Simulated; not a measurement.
# Co2Hg2, RPBE +U: a self-consistent calculation at fixed positions

Program: an electronic-structure code (development build), plane waves with its own PAW datasets. The cell is a known structure type with other elements put in, then strained and with its atoms displaced. It was generated, and needn't be a real material.

## Input

Lengths are in Å, energies in eV and positions fractional. Keys for the starting density, mixing and convergence are left out.

```yaml
crystal:
  lattice:
    - [3.885832, -0.000713, -0.005058]
    - [-1.943533, 3.354314, -0.004288]
    - [-0.007198, -0.011202, 5.544027]
  atoms:
    - { symbol: Co, position: [0.952598, 0.048825, 0.995903] }
    - { symbol: Co, position: [0.984333, 0.981877, 0.454702] }
    - { symbol: Hg, position: [0.418099, 0.698999, 0.267357] }
    - { symbol: Hg, position: [0.744392, 0.367673, 0.74894] }
kpoints:
  mp_grid: { grid: [5, 5, 3], shift: [0.0, 0.5, 0.0] }
magnetization:
  spin_polarized: false
scf:
  occupations: { method: fermi_dirac }
  lower_state_search: "off"
hamiltonian:
  pseudopotentials: { kind: paw }
  xc: rpbe
  hubbard:
    projectors: all-electron-ortho-atomic
    sites: [{ species: Hg, l: d, u_eff: 7.35 }]
basis:
  ecutwfc: 420
```

## Result

- Free energy: -37912.5648 eV per cell, -9478.1412 eV per atom (its zero depends on the PAW datasets)
- Energy extrapolated to zero smearing: -37912.3999 eV per cell
- Valence electrons: 74
- k-points at the start of the run: 38
- Spin: not polarised

Electrons near each atom are the smooth valence density's integral over a sphere (radii in Å: Co 1.39, Hg 1.40). The spheres may overlap, only waves up to 11 Å⁻¹ are summed, and the values aren't ionic charges.

| Atom | Electrons |
|---|---|
| Co 1 | 16.78 |
| Co 2 | 16.89 |
| Hg 3 | 18.99 |
| Hg 4 | 18.80 |

Eigenvalues of the Hubbard occupation matrices (for one spin):

- Hg 3 5d: 0.98 0.99 1.00 1.00 1.00
- Hg 4 5d: 0.99 0.99 1.00 1.00 1.00

Long-wave Fourier components of the smooth valence density, as its integral over the cell times exp(-iG·r), in electrons:

| h k l | d, Å | Re | Im |
|---|---|---|---|
| 0 0 1 | 5.544 | -1.37 | -3.84 |
| 1 -1 0 | 3.363 | 11.8 | 11.3 |
| 1 0 0 | 3.362 | 13.6 | 12.2 |
| 0 1 0 | 3.354 | 12.4 | 0.38 |
| 1 0 -1 | 2.880 | 18.8 | -3.84 |
| 1 -1 -1 | 2.876 | -21.3 | 15.5 |
| 1 -1 1 | 2.875 | 18.5 | -3.60 |
| 0 1 -1 | 2.875 | -20.2 | 1.24 |
| 1 0 1 | 2.869 | -16.5 | 9.84 |
| 0 1 1 | 2.865 | 21.1 | -13.7 |
| 0 0 2 | 2.772 | -0.87 | 9.51 |
| 1 0 -2 | 2.143 | 25.5 | -4.97 |
| 0 1 -2 | 2.141 | 28.9 | -9.13 |
| 1 -1 -2 | 2.139 | 26.7 | -2.16 |

This state isn't known to be the ground state.
